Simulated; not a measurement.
# Yb8P6, PBE +U: a self-consistent calculation at fixed positions

Program: an electronic-structure code (development build), plane waves with its own PAW datasets. The cell is a known structure type with other elements put in, then strained and with its atoms displaced. It was generated, and needn't be a real material.

## Input

Lengths are in Å, energies in eV and positions fractional. Keys for the starting density, mixing and convergence are left out.

```yaml
crystal:
  lattice:
    - [6.140915, 3.519737, 2.446211]
    - [-6.13581, 3.546948, 2.394122]
    - [0.026118, -7.124231, 2.503307]
  atoms:
    - { symbol: Yb, position: [0.340928, 0.346755, 0.360131] }
    - { symbol: Yb, position: [0.886372, 0.919433, 0.916119] }
    - { symbol: Yb, position: [0.284558, 0.760416, 0.130882] }
    - { symbol: Yb, position: [0.103717, 0.255482, 0.769763] }
    - { symbol: Yb, position: [0.719944, 0.101458, 0.236746] }
    - { symbol: Yb, position: [0.638281, 0.239818, 0.705183] }
    - { symbol: Yb, position: [0.246216, 0.775548, 0.575118] }
    - { symbol: Yb, position: [0.74246, 0.619979, 0.260452] }
    - { symbol: P, position: [0.121535, 0.002771, 0.379209] }
    - { symbol: P, position: [0.295416, 0.081616, 0.955134] }
    - { symbol: P, position: [0.02516, 0.398805, 0.129195] }
    - { symbol: P, position: [0.885208, 0.505974, 0.598156] }
    - { symbol: P, position: [0.508729, 0.637722, 0.873766] }
    - { symbol: P, position: [0.610324, 0.854669, 0.463362] }
kpoints:
  mp_grid: { grid: [3, 3, 3], shift: [0.0, 0.0, 0.0] }
magnetization:
  spin_polarized: false
scf:
  occupations: { method: fermi_dirac }
hamiltonian:
  pseudopotentials: { kind: paw }
  xc: pbe
  hubbard:
    projectors: all-electron-ortho-atomic
    sites: [{ species: Yb, l: f, u_eff: 5.43 }]
basis:
  ecutwfc: 420
```

## Result

- Free energy: -114904.8812 eV per cell, -8207.4915 eV per atom (its zero depends on the PAW datasets)
- Energy extrapolated to zero smearing: -114904.7148 eV per cell
- Valence electrons: 222
- k-points at the start of the run: 14
- Spin: not polarised

Electrons near each atom are the smooth valence density's integral over a sphere (radii in Å: Yb 1.40, P 1.39). The spheres may overlap, only waves up to 11 Å⁻¹ are summed, and the values aren't ionic charges.

| Atom | Electrons |
|---|---|
| Yb 1 | 22.22 |
| Yb 2 | 22.18 |
| Yb 3 | 22.28 |
| Yb 4 | 22.19 |
| Yb 5 | 22.16 |
| Yb 6 | 22.18 |
| Yb 7 | 22.18 |
| Yb 8 | 22.18 |
| P 9 | 4.59 |
| P 10 | 4.56 |
| P 11 | 4.60 |
| P 12 | 4.47 |
| P 13 | 4.46 |
| P 14 | 4.72 |

Eigenvalues of the Hubbard occupation matrices (for one spin):

- Yb 1 4f: 0.98 0.98 0.99 0.99 0.99 0.99 0.99
- Yb 2 4f: 0.98 0.98 0.98 0.99 0.99 0.99 0.99
- Yb 3 4f: 0.98 0.98 0.99 0.99 0.99 0.99 0.99
- Yb 4 4f: 0.98 0.98 0.99 0.99 0.99 0.99 0.99
- Yb 5 4f: 0.98 0.99 0.99 0.99 0.99 0.99 0.99
- Yb 6 4f: 0.98 0.99 0.99 0.99 0.99 0.99 0.99
- Yb 7 4f: 0.97 0.98 0.99 0.99 0.99 0.99 0.99
- Yb 8 4f: 0.98 0.98 0.99 0.99 0.99 0.99 0.99

Long-wave Fourier components of the smooth valence density, as its integral over the cell times exp(-iG·r), in electrons:

| h k l | d, Å | Re | Im |
|---|---|---|---|
| 0 1 -1 | 6.160 | -7.11 | -1.57 |
| 1 -1 0 | 6.138 | -3.98 | 9.29 |
| 1 0 -1 | 6.137 | 10.2 | -7.77 |
| 0 0 1 | 6.091 | -3.27 | -12.9 |
| 1 0 0 | 6.038 | 0.35 | -2.41 |
| 0 1 0 | 6.004 | 13.7 | -3.55 |
| 1 -1 1 | 4.344 | 11.3 | 12.9 |
| 1 -1 -1 | 4.303 | 13.8 | 19.0 |
| 1 1 -1 | 4.281 | -4.65 | -11.4 |
| 0 1 -2 | 3.561 | -14.8 | 45.7 |
| 1 -2 1 | 3.553 | 45.5 | 25.0 |
| 1 1 -2 | 3.552 | 34.4 | 42.6 |
| 1 0 -2 | 3.545 | 21.0 | -46.8 |
| 2 -1 -1 | 3.539 | 31.7 | -13.0 |

This state isn't known to be the ground state.
